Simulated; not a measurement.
# O4BrHoBi2, PBE: a self-consistent calculation at fixed positions

Program: an electronic-structure code (development build), plane waves with its own PAW datasets. The cell is a known structure type with other elements put in, then strained and with its atoms displaced. It was generated, and needn't be a real material.

## Input

Lengths are in Å, energies in eV and positions fractional. Keys for the starting density, mixing and convergence are left out.

```yaml
crystal:
  lattice:
    - [3.850846, -0.03933, 0.024599]
    - [-0.03933, 4.030892, -0.049603]
    - [0.057915, -0.116782, 9.031572]
  atoms:
    - { symbol: O, position: [0.487346, 0.988173, 0.873315] }
    - { symbol: O, position: [0.986015, 0.494993, 0.83466] }
    - { symbol: O, position: [0.513737, 0.982037, 0.142733] }
    - { symbol: O, position: [0.964613, 0.493191, 0.160309] }
    - { symbol: Br, position: [0.002986, 0.983462, 0.505044] }
    - { symbol: Ho, position: [0.968971, 0.974181, 0.003465] }
    - { symbol: Bi, position: [0.510686, 0.500049, 0.735126] }
    - { symbol: Bi, position: [0.506675, 0.501634, 0.251376] }
kpoints:
  mp_grid: { grid: [5, 5, 2], shift: [0.0, 0.0, 0.5] }
magnetization:
  spin_polarized: false
scf:
  occupations: { method: fermi_dirac }
  lower_state_search: "off"
hamiltonian:
  pseudopotentials: { kind: paw }
  xc: pbe
basis:
  ecutwfc: 420
```

## Result

- Free energy: -41166.1881 eV per cell, -5145.7735 eV per atom (its zero depends on the PAW datasets)
- Energy extrapolated to zero smearing: -41165.8586 eV per cell
- Valence electrons: 82
- k-points at the start of the run: 25
- Spin: not polarised

Electrons near each atom are the smooth valence density's integral over a sphere (radii in Å: O 0.95, Br 1.40, Ho 1.40, Bi 1.40). The spheres may overlap, only waves up to 11 Å⁻¹ are summed, and the values aren't ionic charges.

| Atom | Electrons |
|---|---|
| O 1 | 5.67 |
| O 2 | 5.73 |
| O 3 | 5.73 |
| O 4 | 5.80 |
| Br 5 | 6.05 |
| Ho 6 | 19.06 |
| Bi 7 | 12.77 |
| Bi 8 | 12.98 |

Long-wave Fourier components of the smooth valence density, as its integral over the cell times exp(-iG·r), in electrons:

| h k l | d, Å | Re | Im |
|---|---|---|---|
| 0 0 1 | 9.029 | 25.7 | -0.57 |
| 0 0 2 | 4.514 | -6.04 | -2.83 |
| 0 1 0 | 4.029 | 0.07 | 3.73 |
| 1 0 0 | 3.850 | 0.05 | 5.57 |
| 0 1 -1 | 3.714 | 13.4 | 3.07 |
| 0 1 1 | 3.646 | 13.9 | 1.93 |
| 1 0 1 | 3.558 | 11.6 | 4.12 |
| 1 0 -1 | 3.526 | 9.56 | 3.37 |
| 0 1 -2 | 3.044 | 35.1 | 1.68 |
| 0 0 3 | 3.010 | -3.27 | 0.43 |
| 0 1 2 | 2.969 | 34.8 | 3.23 |
| 1 0 2 | 2.948 | 29.7 | 1.44 |
| 1 0 -2 | 2.912 | 26.3 | 0.71 |
| 1 -1 0 | 2.812 | 12.8 | -0.76 |

This state isn't known to be the ground state.
